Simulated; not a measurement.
# NC, HSE06: a self-consistent calculation at fixed positions

Program: an electronic-structure code (development build), plane waves with its own PAW datasets. The system is an isolated atom, molecule or cluster in a periodic box.

## Input

Lengths are in Å, energies in eV and positions fractional. Keys for the starting density, mixing and convergence are left out.

```yaml
crystal:
  lattice:
    - [11.199816, 0.0, 0.0]
    - [0.0, 10.701366, 0.0]
    - [0.0, 0.0, 10.168299]
  atoms:
    - { symbol: "N", position: [0.527855695, 0.457682838, 0.518281217] }
    - { symbol: C, position: [0.472144305, 0.542317162, 0.481718783], spin: 1.0 }
kpoints:
  mp_grid: { grid: [1, 1, 1], shift: [0, 0, 0] }
magnetization:
  spin_polarized: true
scf:
  occupations: { method: gaussian, width: 0.0174 }
hamiltonian:
  pseudopotentials: { kind: paw }
  xc: hse06
basis:
  ecutwfc: 420
```

## Result

- Free energy: -629.9711 eV per cell, -314.9856 eV per atom (its zero depends on the PAW datasets)
- Valence electrons: 9
- k-points at the start of the run: 1
- Spin: collinear
- Total spin moment of the cell: about 1.0 μB

Electrons near each atom are the smooth valence density's integral over a sphere (radii in Å: N 1.02, C 1.06). The spheres may overlap, only waves up to 11 Å⁻¹ are summed, and the values aren't ionic charges. The spin moments are the program's own, from other spheres that don't overlap.

| Atom | Electrons | Spin moment, μB |
|---|---|---|
| N 1 | 5.17 | 0.06 |
| C 2 | 4.30 | 0.23 |

Long-wave Fourier components of the smooth valence density, as its integral over the cell times exp(-iG·r), in electrons:

| h k l | d, Å | Re | Im |
|---|---|---|---|
| 1 0 0 | 11.200 | -8.53 | 0.26 |
| 0 1 0 | 10.701 | -8.33 | -0.40 |
| 0 0 1 | 10.168 | -8.53 | 0.17 |
| 1 1 0 | 7.737 | 8.27 | 0.14 |
| 1 -1 0 | 7.737 | 7.53 | -0.63 |
| 1 0 1 | 7.528 | 7.93 | -0.42 |
| 1 0 -1 | 7.528 | 8.24 | -0.09 |
| 0 1 1 | 7.371 | 8.14 | 0.22 |
| 0 1 -1 | 7.371 | 7.66 | 0.55 |
| 1 1 1 | 6.157 | -7.92 | 0.04 |
| 1 1 -1 | 6.157 | -7.76 | -0.30 |
| 1 -1 1 | 6.157 | -6.77 | 0.77 |
| 1 -1 -1 | 6.157 | -7.52 | 0.47 |
| 2 0 0 | 5.600 | 7.27 | -0.50 |

This state isn't known to be the ground state.
